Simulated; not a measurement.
# TmTe, BLYP: a self-consistent calculation at fixed positions

Program: an electronic-structure code (development build), plane waves with its own PAW datasets. The cell matches entry 1540816 of the Crystallography Open Database, at 1.048 times its volume per atom.

## Input

Lengths are in Å, energies in eV and positions fractional. Keys for the starting density, mixing and convergence are left out.

```yaml
crystal:
  lattice:
    - [0.0, 3.22726057, 3.22726057]
    - [3.22726057, 0.0, 3.22726057]
    - [3.22726057, 3.22726057, 0.0]
  atoms:
    - { symbol: Tm, position: [0.5, 0.5, 0.5] }
    - { symbol: Te, position: [0.0, 0.0, 0.0] }
kpoints:
  mp_grid: { grid: [5, 5, 5], shift: [0.0, 0.0, 0.0] }
magnetization:
  spin_polarized: false
scf:
  occupations: { method: fermi_dirac }
  lower_state_search: "off"
hamiltonian:
  pseudopotentials: { kind: paw }
  xc: blyp
basis:
  ecutwfc: 420
```

## Result

- Free energy: -19934.8534 eV per cell, -9967.4267 eV per atom (its zero depends on the PAW datasets)
- Energy extrapolated to zero smearing: -19934.6690 eV per cell
- Valence electrons: 39
- k-points at the start of the run: 10
- Spin: not polarised

Electrons near each atom are the smooth valence density's integral over a sphere (radii in Å: Tm 1.40, Te 1.40). The spheres may overlap, only waves up to 11 Å⁻¹ are summed, and the values aren't ionic charges.

| Atom | Electrons |
|---|---|
| Tm 1 | 20.77 |
| Te 2 | 14.30 |

Long-wave Fourier components of the smooth valence density, as its integral over the cell times exp(-iG·r), in electrons:

| h k l | d, Å | Re | Im |
|---|---|---|---|
| 0 0 1 | 3.727 | -6.41 | 0.00 |
| 0 1 0 | 3.727 | -6.41 | 0.00 |
| 1 0 0 | 3.727 | -6.41 | 0.00 |
| 1 1 1 | 3.727 | -6.41 | 0.00 |
| 0 1 1 | 3.227 | 26.5 | 0.00 |
| 1 0 1 | 3.227 | 26.5 | 0.00 |
| 1 1 0 | 3.227 | 26.5 | 0.00 |
| 0 1 -1 | 2.282 | 20.2 | 0.00 |
| 1 0 -1 | 2.282 | 20.2 | 0.00 |
| 1 1 2 | 2.282 | 20.2 | 0.00 |
| 1 2 1 | 2.282 | 20.2 | 0.00 |
| 1 -1 0 | 2.282 | 20.2 | 0.00 |
| 2 1 1 | 2.282 | 20.2 | 0.00 |
| 0 1 2 | 1.946 | -5.76 | 0.00 |

This state isn't known to be the ground state.
